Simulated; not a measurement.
# S6Tl12, a composed functional: a self-consistent calculation at fixed positions

Program: an electronic-structure code (development build), plane waves with its own PAW datasets. The cell is a slab in vacuum. It was generated, and needn't be a real material.

## Input

Lengths are in Å, energies in eV and positions fractional. Keys for the starting density, mixing and convergence are left out.

```yaml
crystal:
  lattice:
    - [6.138622, 0.0, 0.0]
    - [0.042897, 8.161538, 0.0]
    - [0.0, 0.0, 31.90308926]
  atoms:
    - { symbol: S, position: [0.433279, 0.24253, 0.32792761] }
    - { symbol: S, position: [0.8711, 0.242391, 0.51257866] }
    - { symbol: S, position: [0.329173, 0.25199, 0.67130402] }
    - { symbol: S, position: [0.888923, 0.774382, 0.3772084] }
    - { symbol: S, position: [0.374201, 0.758224, 0.56672145] }
    - { symbol: S, position: [0.915319, 0.647875, 0.72466783] }
    - { symbol: Tl, position: [0.975548, 0.024205, 0.26643188] }
    - { symbol: Tl, position: [0.425094, 0.005721, 0.44249893] }
    - { symbol: Tl, position: [0.897017, 0.979666, 0.61215662] }
    - { symbol: Tl, position: [0.999048, 0.472168, 0.27732855] }
    - { symbol: Tl, position: [0.420478, 0.484837, 0.44453324] }
    - { symbol: Tl, position: [0.943845, 0.460428, 0.63333937] }
    - { symbol: Tl, position: [0.817588, 0.251899, 0.38988907] }
    - { symbol: Tl, position: [0.368315, 0.278693, 0.5798815] }
    - { symbol: Tl, position: [0.813134, 0.259681, 0.73356812] }
    - { symbol: Tl, position: [0.456472, 0.779459, 0.33380147] }
    - { symbol: Tl, position: [0.923505, 0.742215, 0.50778567] }
    - { symbol: Tl, position: [0.30343, 0.740906, 0.68793271] }
kpoints:
  mp_grid: { grid: [3, 3, 1], shift: [0.0, 0.0, 0.0] }
magnetization:
  spin_polarized: false
scf:
  occupations: { method: cold, width: 0.0146 }
  lower_state_search: "off"
hamiltonian:
  pseudopotentials: { kind: paw }
  xc: { exchange: rpw86, correlation: pbe }
efield:
  axis: 3
  dipole_correction: true
basis:
  ecutwfc: 420
```

## Result

- Free energy: -143817.1899 eV per cell, -7989.8439 eV per atom (its zero depends on the PAW datasets)
- Energy extrapolated to zero smearing: -143817.1895 eV per cell
- Valence electrons: 192
- k-points at the start of the run: 5
- Spin: not polarised

Electrons near each atom are the smooth valence density's integral over a sphere (radii in Å: S 1.32, Tl 1.40). The spheres may overlap, only waves up to 11 Å⁻¹ are summed, and the values aren't ionic charges.

| Atom | Electrons |
|---|---|
| S 1 | 4.98 |
| S 2 | 4.93 |
| S 3 | 5.03 |
| S 4 | 4.98 |
| S 5 | 4.95 |
| S 6 | 5.04 |
| Tl 7 | 11.07 |
| Tl 8 | 11.06 |
| Tl 9 | 11.06 |
| Tl 10 | 11.07 |
| Tl 11 | 11.06 |
| Tl 12 | 11.11 |
| Tl 13 | 11.09 |
| Tl 14 | 11.10 |
| Tl 15 | 11.06 |
| Tl 16 | 11.09 |
| Tl 17 | 11.06 |
| Tl 18 | 11.11 |

Long-wave Fourier components of the smooth valence density, as its integral over the cell times exp(-iG·r), in electrons:

| h k l | d, Å | Re | Im |
|---|---|---|---|
| 0 0 1 | 31.903 | -115 | 0.31 |
| 0 0 2 | 15.951 | -12.4 | -2.91 |
| 0 0 3 | 10.634 | 45.0 | 2.95 |
| 0 1 0 | 8.162 | -3.47 | -7.80 |
| 0 0 4 | 7.976 | 0.59 | 3.40 |
| 0 1 1 | 7.907 | 3.15 | -7.06 |
| 0 1 -1 | 7.907 | -1.96 | 11.6 |
| 0 1 2 | 7.266 | 2.77 | 8.35 |
| 0 1 -2 | 7.266 | 5.71 | -0.82 |
| 0 1 3 | 6.474 | -4.01 | 3.56 |
| 0 1 -3 | 6.474 | -3.70 | -6.77 |
| 0 0 5 | 6.381 | -14.8 | -10.4 |
| 1 0 0 | 6.138 | 19.2 | 4.93 |
| 1 0 1 | 6.028 | 2.00 | 5.24 |

This state isn't known to be the ground state.
